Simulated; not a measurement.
# Li8Fe4Co4, PBE: a self-consistent calculation at fixed positions

Program: an electronic-structure code (development build), plane waves with its own PAW datasets. The cell is a known structure type with other elements put in, at an estimated volume. It was generated, and needn't be a real material.

## Input

Lengths are in Å, energies in eV and positions fractional. Keys for the starting density, mixing and convergence are left out.

```yaml
crystal:
  lattice:
    - [7.85001054, 0.0, 0.0]
    - [-1.96250313, 3.39915695, 0.0]
    - [0.0, 0.0, 7.95305282]
  atoms:
    - { symbol: Li, position: [0.16665, 0.6667, 0.4184], spin: 0.0 }
    - { symbol: Li, position: [0.66665, 0.6667, 0.4184], spin: 0.0 }
    - { symbol: Li, position: [0.3333, 0.3333, 0.9184], spin: 0.0 }
    - { symbol: Li, position: [0.8333, 0.3333, 0.9184], spin: 0.0 }
    - { symbol: Li, position: [0.16665, 0.6667, 0.0816], spin: 0.0 }
    - { symbol: Li, position: [0.66665, 0.6667, 0.0816], spin: 0.0 }
    - { symbol: Li, position: [0.33335, 0.3334, 0.5816], spin: 0.0 }
    - { symbol: Li, position: [0.83335, 0.3334, 0.5816], spin: 0.0 }
    - { symbol: Fe, position: [0.0, 0.0, 0.25], spin: 4.0 }
    - { symbol: Fe, position: [0.5, 0.0, 0.25], spin: 4.0 }
    - { symbol: Fe, position: [0.0, 0.0, 0.75], spin: 4.0 }
    - { symbol: Fe, position: [0.5, 0.0, 0.75], spin: 4.0 }
    - { symbol: Co, position: [0.16665, 0.6667, 0.75], spin: 3.0 }
    - { symbol: Co, position: [0.66665, 0.6667, 0.75], spin: 3.0 }
    - { symbol: Co, position: [0.3333, 0.3333, 0.25], spin: 3.0 }
    - { symbol: Co, position: [0.8333, 0.3333, 0.25], spin: 3.0 }
kpoints:
  mp_grid: { grid: [3, 5, 3], shift: [0.5, 0.0, 0.0] }
magnetization:
  spin_polarized: true
scf:
  occupations: { method: fermi_dirac }
hamiltonian:
  pseudopotentials: { kind: paw }
  xc: pbe
basis:
  ecutwfc: 420
```

## Result

- Free energy: -40058.9880 eV per cell, -2503.6867 eV per atom (its zero depends on the PAW datasets)
- Energy extrapolated to zero smearing: -40058.8423 eV per cell
- Valence electrons: 156
- k-points at the start of the run: 23
- Spin: collinear
- Total spin moment of the cell: about 12.6 μB

Electrons near each atom are the smooth valence density's integral over a sphere (radii in Å: Li 1.40, Fe 1.40, Co 1.39). The spheres may overlap, only waves up to 11 Å⁻¹ are summed, and the values aren't ionic charges. The spin moments are the program's own, from other spheres that don't overlap.

| Atom | Electrons | Spin moment, μB |
|---|---|---|
| Li 1 | 3.02 | -0.06 |
| Li 2 | 3.02 | -0.06 |
| Li 3 | 3.02 | -0.06 |
| Li 4 | 3.02 | -0.06 |
| Li 5 | 3.02 | -0.06 |
| Li 6 | 3.02 | -0.06 |
| Li 7 | 3.02 | -0.06 |
| Li 8 | 3.02 | -0.06 |
| Fe 9 | 15.67 | 2.26 |
| Fe 10 | 15.67 | 2.26 |
| Fe 11 | 15.67 | 2.26 |
| Fe 12 | 15.67 | 2.26 |
| Co 13 | 16.84 | 1.04 |
| Co 14 | 16.84 | 1.04 |
| Co 15 | 16.84 | 1.04 |
| Co 16 | 16.84 | 1.04 |

Long-wave Fourier components of the smooth valence density, as its integral over the cell times exp(-iG·r), in electrons:

| h k l | d, Å | Re | Im |
|---|---|---|---|
| 0 0 2 | 3.977 | -100 | 0.00 |
| 0 1 0 | 3.399 | 13.8 | 0.00 |
| 2 -1 0 | 3.399 | 13.8 | -0.01 |
| 2 0 0 | 3.399 | 13.8 | -0.01 |
| 0 1 1 | 3.126 | -37.9 | 0.00 |
| 0 1 -1 | 3.126 | 37.9 | 0.00 |
| 2 -1 1 | 3.126 | -37.9 | -0.01 |
| 2 -1 -1 | 3.126 | 37.9 | 0.01 |
| 2 0 1 | 3.126 | 37.9 | 0.01 |
| 2 0 -1 | 3.126 | -37.9 | -0.01 |
| 0 1 2 | 2.584 | -21.8 | 0.00 |
| 0 1 -2 | 2.584 | -21.8 | 0.00 |
| 2 -1 2 | 2.584 | -21.8 | 0.01 |
| 2 -1 -2 | 2.584 | -21.8 | 0.01 |

This state isn't known to be the ground state.
